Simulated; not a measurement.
# Fe2C2O6, PBE +U: a self-consistent calculation at fixed positions

Program: an electronic-structure code (development build), plane waves with its own PAW datasets. The cell matches entry 9014367 of the Crystallography Open Database, at 0.986 times its volume per atom.

## Input

Lengths are in Å, energies in eV and positions fractional. Keys for the starting density, mixing and convergence are left out.

```yaml
crystal:
  lattice:
    - [2.16272494, 1.24864996, 4.15307679]
    - [-2.16272494, 1.24864996, 4.15307679]
    - [0.0, -2.49729991, 4.15307679]
  atoms:
    - { symbol: Fe, position: [0.0, 0.0, 0.0] }
    - { symbol: Fe, position: [0.5, 0.5, 0.5] }
    - { symbol: C, position: [0.25, 0.25, 0.25] }
    - { symbol: C, position: [0.75, 0.75, 0.75] }
    - { symbol: O, position: [0.5404, 0.9596, 0.25] }
    - { symbol: O, position: [0.25, 0.5404, 0.9596] }
    - { symbol: O, position: [0.9596, 0.25, 0.5404] }
    - { symbol: O, position: [0.4596, 0.0404, 0.75] }
    - { symbol: O, position: [0.75, 0.4596, 0.0404] }
    - { symbol: O, position: [0.0404, 0.75, 0.4596] }
kpoints:
  mp_grid: { grid: [5, 5, 5], shift: [0.0, 0.0, 0.0] }
magnetization:
  spin_polarized: true
scf:
  occupations: { method: fermi_dirac }
hamiltonian:
  pseudopotentials: { kind: paw }
  xc: pbe
  hubbard:
    projectors: all-electron-ortho-atomic
    sites: [{ species: Fe, l: d, u_eff: 2.13 }]
basis:
  ecutwfc: 420
```

## Result

- Free energy: -12858.2464 eV per cell, -1285.8246 eV per atom (its zero depends on the PAW datasets)
- Energy extrapolated to zero smearing: -12858.2463 eV per cell
- Valence electrons: 76
- k-points at the start of the run: 19
- Spin: collinear, with every site's spin moment under 0.01 μB

Electrons near each atom are the smooth valence density's integral over a sphere (radii in Å: Fe 1.40, C 1.06, O 0.95). The spheres may overlap, only waves up to 11 Å⁻¹ are summed, and the values aren't ionic charges.

| Atom | Electrons |
|---|---|
| Fe 1 | 17.73 |
| Fe 2 | 17.73 |
| C 3 | 6.39 |
| C 4 | 6.39 |
| O 5 | 6.17 |
| O 6 | 6.17 |
| O 7 | 6.17 |
| O 8 | 6.17 |
| O 9 | 6.17 |
| O 10 | 6.17 |

Long-wave Fourier components of the smooth valence density, as its integral over the cell times exp(-iG·r), in electrons:

| h k l | d, Å | Re | Im |
|---|---|---|---|
| 1 0 1 | 3.210 | 14.8 | 0.00 |
| 0 1 1 | 3.210 | 14.8 | 0.00 |
| 1 1 0 | 3.210 | 14.8 | 0.00 |
| 1 1 2 | 2.395 | 26.6 | 0.00 |
| 2 1 1 | 2.395 | 26.6 | 0.00 |
| 1 2 1 | 2.395 | 26.6 | 0.00 |
| 1 0 -1 | 2.163 | 11.6 | 0.00 |
| 1 -1 0 | 2.163 | 11.6 | 0.00 |
| 0 1 -1 | 2.163 | 11.6 | 0.00 |
| 2 2 2 | 2.076 | -4.09 | 0.00 |
| 1 0 2 | 1.918 | 14.0 | 0.00 |
| 2 0 1 | 1.918 | -14.0 | 0.00 |
| 0 1 2 | 1.918 | -14.0 | 0.00 |
| 0 2 1 | 1.918 | 14.0 | 0.00 |

This state isn't known to be the ground state.
